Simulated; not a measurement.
# Se4SnCdCu2, r2SCAN: a self-consistent calculation at fixed positions

Program: an electronic-structure code (development build), plane waves with its own PAW datasets. The cell is a crystal's, with a point defect. It was generated, and needn't be a real material.

## Input

Lengths are in Å, energies in eV and positions fractional. Keys for the starting density, mixing and convergence are left out.

```yaml
crystal:
  lattice:
    - [0.133067, 5.617686, -0.000826]
    - [5.770575, 0.133067, 0.023881]
    - [2.92848, 2.876184, -5.717332]
  atoms:
    - { symbol: Se, position: [0.396929, 0.404028, 0.723439] }
    - { symbol: Sn, position: [0.596341, 0.122086, 0.272451] }
    - { symbol: Se, position: [0.873891, 0.880687, 0.723655] }
    - { symbol: Se, position: [0.12956, 0.595841, 0.27636] }
    - { symbol: Se, position: [0.501268, 0.501471, 0.9956] }
    - { symbol: Cd, position: [0.993053, 0.997003, 0.002461] }
    - { symbol: Cu, position: [0.73761, 0.246896, 0.505596] }
    - { symbol: Cu, position: [0.251324, 0.754011, 0.503166] }
kpoints:
  mp_grid: { grid: [4, 4, 3], shift: [0.0, 0.5, 0.0] }
magnetization:
  spin_polarized: false
scf:
  occupations: { method: fermi_dirac, width: 0.0117 }
  lower_state_search: "off"
hamiltonian:
  pseudopotentials: { kind: paw }
  xc: r2scan
total_charge: -1
basis:
  ecutwfc: 500
```

## Result

- Free energy: -49471.3116 eV per cell, -6183.9139 eV per atom (its zero depends on the PAW datasets)
- Energy extrapolated to zero smearing: -49471.3105 eV per cell
- Valence electrons: 137
- k-points at the start of the run: 24
- Spin: not polarised

Electrons near each atom are the smooth valence density's integral over a sphere (radii in Å: Se 1.40, Sn 1.40, Cd 1.40, Cu 1.40). The spheres may overlap, only waves up to 11 Å⁻¹ are summed, and the values aren't ionic charges.

| Atom | Electrons |
|---|---|
| Se 1 | 15.23 |
| Sn 2 | 12.60 |
| Se 3 | 15.22 |
| Se 4 | 15.19 |
| Se 5 | 15.18 |
| Cd 6 | 18.87 |
| Cu 7 | 18.79 |
| Cu 8 | 18.83 |

Long-wave Fourier components of the smooth valence density, as its integral over the cell times exp(-iG·r), in electrons:

| h k l | d, Å | Re | Im |
|---|---|---|---|
| 0 0 1 | 5.729 | -12.0 | 3.37 |
| 0 1 0 | 5.167 | -0.22 | 1.94 |
| 0 1 1 | 5.133 | 2.24 | 1.28 |
| 1 0 1 | 5.042 | -0.33 | -0.67 |
| 1 0 0 | 5.040 | 0.79 | -1.27 |
| 1 1 1 | 4.119 | -6.46 | 1.39 |
| 1 -1 0 | 3.931 | -1.16 | 1.35 |
| 1 1 0 | 3.353 | 56.8 | 44.6 |
| 1 1 2 | 3.336 | 57.1 | -42.8 |
| 1 -1 1 | 3.251 | 54.9 | 42.6 |
| 1 -1 -1 | 3.232 | 54.7 | -40.0 |
| 0 1 -1 | 3.196 | 3.57 | -1.54 |
| 0 1 2 | 3.172 | 6.84 | -3.29 |
| 1 0 2 | 3.158 | 4.03 | 2.45 |

This state isn't known to be the ground state.
